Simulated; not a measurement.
# O6Tl6FC2, r2SCAN: a self-consistent calculation at fixed positions

Program: an electronic-structure code (development build), plane waves with its own PAW datasets. The cell is a crystal's, with a point defect. It was generated, and needn't be a real material.

## Input

Lengths are in Å, energies in eV and positions fractional. Keys for the starting density, mixing and convergence are left out.

```yaml
crystal:
  lattice:
    - [3.806446, 6.570757, -0.147787]
    - [-3.958911, 6.722351, -0.044954]
    - [-0.083102, -0.09051, 6.072287]
  atoms:
    - { symbol: O, position: [0.673605, 0.515507, 0.255198] }
    - { symbol: O, position: [0.33683, 0.480809, 0.739876] }
    - { symbol: O, position: [0.821012, 0.181055, 0.244812] }
    - { symbol: O, position: [0.208114, 0.823335, 0.755233] }
    - { symbol: O, position: [0.011296, 0.303945, 0.254326] }
    - { symbol: O, position: [0.966503, 0.715252, 0.739932] }
    - { symbol: Tl, position: [0.266488, 0.901237, 0.243711] }
    - { symbol: Tl, position: [0.75075, 0.082737, 0.749784] }
    - { symbol: Tl, position: [0.849267, 0.736457, 0.254391] }
    - { symbol: Tl, position: [0.148347, 0.246909, 0.757452] }
    - { symbol: F, position: [0.504025, 0.974511, 0.492702] }
    - { symbol: C, position: [0.843319, 0.315233, 0.264072] }
    - { symbol: C, position: [0.159645, 0.681568, 0.761294] }
    - { symbol: Tl, position: [0.403995, 0.33956, 0.262412] }
    - { symbol: Tl, position: [0.598518, 0.664017, 0.752246] }
kpoints:
  mp_grid: { grid: [3, 3, 3], shift: [0.0, 0.0, 0.0] }
magnetization:
  spin_polarized: false
scf:
  occupations: { method: fermi_dirac, width: 0.0366 }
  lower_state_search: "off"
hamiltonian:
  pseudopotentials: { kind: paw }
  xc: r2scan
basis:
  ecutwfc: 500
```

## Result

- Free energy: -73472.7566 eV per cell, -4898.1838 eV per atom (its zero depends on the PAW datasets)
- Energy extrapolated to zero smearing: -73472.7495 eV per cell
- Valence electrons: 129
- k-points at the start of the run: 14
- Spin: not polarised

Electrons near each atom are the smooth valence density's integral over a sphere (radii in Å: O 0.95, Tl 1.40, F 0.96, C 1.06). The spheres may overlap, only waves up to 11 Å⁻¹ are summed, and the values aren't ionic charges.

| Atom | Electrons |
|---|---|
| O 1 | 5.72 |
| O 2 | 5.65 |
| O 3 | 6.18 |
| O 4 | 5.85 |
| O 5 | 6.02 |
| O 6 | 5.81 |
| Tl 7 | 11.13 |
| Tl 8 | 11.13 |
| Tl 9 | 11.12 |
| Tl 10 | 11.11 |
| F 11 | 6.66 |
| C 12 | 6.32 |
| C 13 | 4.94 |
| Tl 14 | 11.11 |
| Tl 15 | 11.13 |

Long-wave Fourier components of the smooth valence density, as its integral over the cell times exp(-iG·r), in electrons:

| h k l | d, Å | Re | Im |
|---|---|---|---|
| 0 1 0 | 6.795 | 0.54 | 2.09 |
| 1 1 0 | 6.641 | -0.42 | -3.41 |
| 1 0 0 | 6.611 | 0.32 | 1.08 |
| 0 0 1 | 6.069 | -7.44 | -0.35 |
| 1 0 -1 | 4.559 | -1.26 | -0.98 |
| 1 1 -1 | 4.549 | 17.0 | -1.39 |
| 0 1 1 | 4.546 | -15.6 | 1.59 |
| 0 1 -1 | 4.507 | 5.99 | -2.61 |
| 1 1 1 | 4.414 | -3.64 | -0.10 |
| 1 0 1 | 4.387 | 14.8 | -0.87 |
| 1 2 0 | 3.899 | 4.92 | -2.75 |
| 1 -1 0 | 3.880 | 6.04 | 1.79 |
| 2 1 0 | 3.795 | -6.10 | -1.12 |
| 0 2 0 | 3.398 | -18.1 | 2.32 |

This state isn't known to be the ground state.
